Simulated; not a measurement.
# B2Os3Lu, r2SCAN: a self-consistent calculation at fixed positions

Program: an electronic-structure code (development build), plane waves with its own PAW datasets. The cell matches entry 1510750 of the Crystallography Open Database, at 0.960 times its volume per atom.

## Input

Lengths are in Å, energies in eV and positions fractional. Keys for the starting density, mixing and convergence are left out.

```yaml
crystal:
  lattice:
    - [5.38177776, 0.0, 0.0]
    - [-2.69088888, 4.66075766, 0.0]
    - [0.0, 0.0, 3.02287205]
  atoms:
    - { symbol: B, position: [0.3333, 0.6667, 0.0] }
    - { symbol: B, position: [0.6666, 0.3333, 0.0] }
    - { symbol: Os, position: [0.5, 0.0, 0.5] }
    - { symbol: Os, position: [0.5, 0.5, 0.5] }
    - { symbol: Os, position: [0.0, 0.5, 0.5] }
    - { symbol: Lu, position: [0.0, 0.0, 0.0] }
kpoints:
  mp_grid: { grid: [4, 4, 6], shift: [0.0, 0.0, 0.0] }
magnetization:
  spin_polarized: false
scf:
  occupations: { method: fermi_dirac, width: 0.0995 }
  lower_state_search: "off"
hamiltonian:
  pseudopotentials: { kind: paw }
  xc: r2scan
basis:
  ecutwfc: 500
```

## Result

- Free energy: -49251.8134 eV per cell, -8208.6356 eV per atom (its zero depends on the PAW datasets)
- Energy extrapolated to zero smearing: -49251.7432 eV per cell
- Valence electrons: 79
- k-points at the start of the run: 28
- Spin: not polarised

Electrons near each atom are the smooth valence density's integral over a sphere (radii in Å: B 1.15, Os 1.40, Lu 1.40). The spheres may overlap, only waves up to 11 Å⁻¹ are summed, and the values aren't ionic charges.

| Atom | Electrons |
|---|---|
| B 1 | 3.46 |
| B 2 | 3.46 |
| Os 3 | 15.40 |
| Os 4 | 15.39 |
| Os 5 | 15.39 |
| Lu 6 | 23.02 |

Long-wave Fourier components of the smooth valence density, as its integral over the cell times exp(-iG·r), in electrons:

| h k l | d, Å | Re | Im |
|---|---|---|---|
| 0 1 0 | 4.661 | 6.28 | 0.00 |
| 1 0 0 | 4.661 | 6.27 | 0.00 |
| 1 -1 0 | 4.661 | 6.27 | 0.00 |
| 0 0 1 | 3.023 | -7.46 | 0.00 |
| 1 1 0 | 2.691 | 10.1 | 0.00 |
| 1 -2 0 | 2.691 | 10.1 | 0.00 |
| 2 -1 0 | 2.691 | 10.1 | 0.00 |
| 0 1 1 | 2.536 | 21.8 | 0.00 |
| 0 1 -1 | 2.536 | 21.8 | 0.00 |
| 1 0 1 | 2.536 | 21.8 | 0.00 |
| 1 0 -1 | 2.536 | 21.8 | 0.00 |
| 1 -1 1 | 2.536 | 21.8 | 0.00 |
| 1 -1 -1 | 2.536 | 21.8 | 0.00 |
| 0 2 0 | 2.330 | 33.3 | 0.00 |

This state isn't known to be the ground state.
